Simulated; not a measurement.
# IrZr, r2SCAN: a self-consistent calculation at fixed positions

Program: an electronic-structure code (development build), plane waves with its own PAW datasets. The cell is a known structure type with other elements put in, at an estimated volume. It was generated, and needn't be a real material.

## Input

Lengths are in Å, energies in eV and positions fractional. Keys for the starting density, mixing and convergence are left out.

```yaml
crystal:
  lattice:
    - [3.3112, 0.0, 0.0]
    - [0.0, 3.3112, 0.0]
    - [0.0, 0.0, 3.3112]
  atoms:
    - { symbol: Ir, position: [0.0, 0.0, 0.0] }
    - { symbol: Zr, position: [0.5, 0.5, 0.5] }
kpoints:
  mp_grid: { grid: [5, 5, 5], shift: [0.5, 0.5, 0.5] }
magnetization:
  spin_polarized: false
scf:
  occupations: { method: fermi_dirac }
  lower_state_search: "off"
hamiltonian:
  pseudopotentials: { kind: paw }
  xc: r2scan
basis:
  ecutwfc: 500
```

## Result

- Free energy: -16145.4740 eV per cell, -8072.7370 eV per atom (its zero depends on the PAW datasets)
- Energy extrapolated to zero smearing: -16145.4478 eV per cell
- Valence electrons: 29
- k-points at the start of the run: 10
- Spin: not polarised

Electrons near each atom are the smooth valence density's integral over a sphere (radii in Å: Ir 1.40, Zr 1.40). The spheres may overlap, only waves up to 11 Å⁻¹ are summed, and the values aren't ionic charges.

| Atom | Electrons |
|---|---|
| Ir 1 | 16.07 |
| Zr 2 | 10.06 |

Long-wave Fourier components of the smooth valence density, as its integral over the cell times exp(-iG·r), in electrons:

| h k l | d, Å | Re | Im |
|---|---|---|---|
| 0 0 1 | 3.311 | 4.41 | 0.00 |
| 0 1 0 | 3.311 | 4.41 | 0.00 |
| 1 0 0 | 3.311 | 4.41 | 0.00 |
| 0 1 1 | 2.341 | 11.5 | 0.00 |
| 0 1 -1 | 2.341 | 11.5 | 0.00 |
| 1 0 1 | 2.341 | 11.5 | 0.00 |
| 1 0 -1 | 2.341 | 11.5 | 0.00 |
| 1 1 0 | 2.341 | 11.5 | 0.00 |
| 1 -1 0 | 2.341 | 11.5 | 0.00 |
| 1 1 1 | 1.912 | 2.26 | 0.00 |
| 1 1 -1 | 1.912 | 2.26 | 0.00 |
| 1 -1 1 | 1.912 | 2.26 | 0.00 |
| 1 -1 -1 | 1.912 | 2.26 | 0.00 |
| 0 0 2 | 1.656 | 5.73 | 0.00 |

This state isn't known to be the ground state.
